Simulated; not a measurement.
# SrBi6, a composed functional: a self-consistent calculation at fixed positions

Program: an electronic-structure code (development build), plane waves with its own PAW datasets. The cell is a known structure type with other elements put in, at an estimated volume. It was generated, and needn't be a real material.

## Input

Lengths are in Å, energies in eV and positions fractional. Keys for the starting density, mixing and convergence are left out.

```yaml
crystal:
  lattice:
    - [6.144827, 0.0, 0.0]
    - [0.0, 6.144827, 0.0]
    - [0.0, 0.0, 6.144827]
  atoms:
    - { symbol: Sr, position: [0.0, 0.0, 0.0] }
    - { symbol: Bi, position: [0.5, 0.5, 0.207] }
    - { symbol: Bi, position: [0.5, 0.5, 0.793] }
    - { symbol: Bi, position: [0.207, 0.5, 0.5] }
    - { symbol: Bi, position: [0.793, 0.5, 0.5] }
    - { symbol: Bi, position: [0.5, 0.207, 0.5] }
    - { symbol: Bi, position: [0.5, 0.793, 0.5] }
kpoints:
  mp_grid: { grid: [3, 3, 3], shift: [0.0, 0.0, 0.0] }
magnetization:
  spin_polarized: false
scf:
  occupations: { method: fermi_dirac, width: 0.0548 }
  lower_state_search: "off"
hamiltonian:
  pseudopotentials: { kind: paw }
  xc:
    exchange: { pbe: { weight: 1.0, kappa: 0.767, mu: 0.114 } }
    correlation: { pbe: { weight: 1.0, beta: 0.0753 } }
basis:
  ecutwfc: 420
```

## Result

- Free energy: -76661.6323 eV per cell, -10951.6618 eV per atom (its zero depends on the PAW datasets)
- Energy extrapolated to zero smearing: -76661.5779 eV per cell
- Valence electrons: 100
- k-points at the start of the run: 4
- Spin: not polarised

Electrons near each atom are the smooth valence density's integral over a sphere (radii in Å: Sr 1.40, Bi 1.40). The spheres may overlap, only waves up to 11 Å⁻¹ are summed, and the values aren't ionic charges.

| Atom | Electrons |
|---|---|
| Sr 1 | 7.88 |
| Bi 2 | 13.66 |
| Bi 3 | 13.66 |
| Bi 4 | 13.66 |
| Bi 5 | 13.66 |
| Bi 6 | 13.66 |
| Bi 7 | 13.66 |

Long-wave Fourier components of the smooth valence density, as its integral over the cell times exp(-iG·r), in electrons:

| h k l | d, Å | Re | Im |
|---|---|---|---|
| 0 0 1 | 6.145 | -35.8 | 0.00 |
| 0 1 0 | 6.145 | -35.8 | 0.00 |
| 1 0 0 | 6.145 | -35.8 | 0.00 |
| 0 1 1 | 4.345 | 16.3 | 0.00 |
| 0 1 -1 | 4.345 | 16.3 | 0.00 |
| 1 0 1 | 4.345 | 16.3 | 0.00 |
| 1 0 -1 | 4.345 | 16.3 | 0.00 |
| 1 1 0 | 4.345 | 16.3 | 0.00 |
| 1 -1 0 | 4.345 | 16.3 | 0.00 |
| 1 1 1 | 3.548 | 20.1 | 0.00 |
| 1 1 -1 | 3.548 | 20.1 | 0.00 |
| 1 -1 1 | 3.548 | 20.1 | 0.00 |
| 1 -1 -1 | 3.548 | 20.1 | 0.00 |
| 0 0 2 | 3.072 | 23.3 | 0.00 |

This state isn't known to be the ground state.
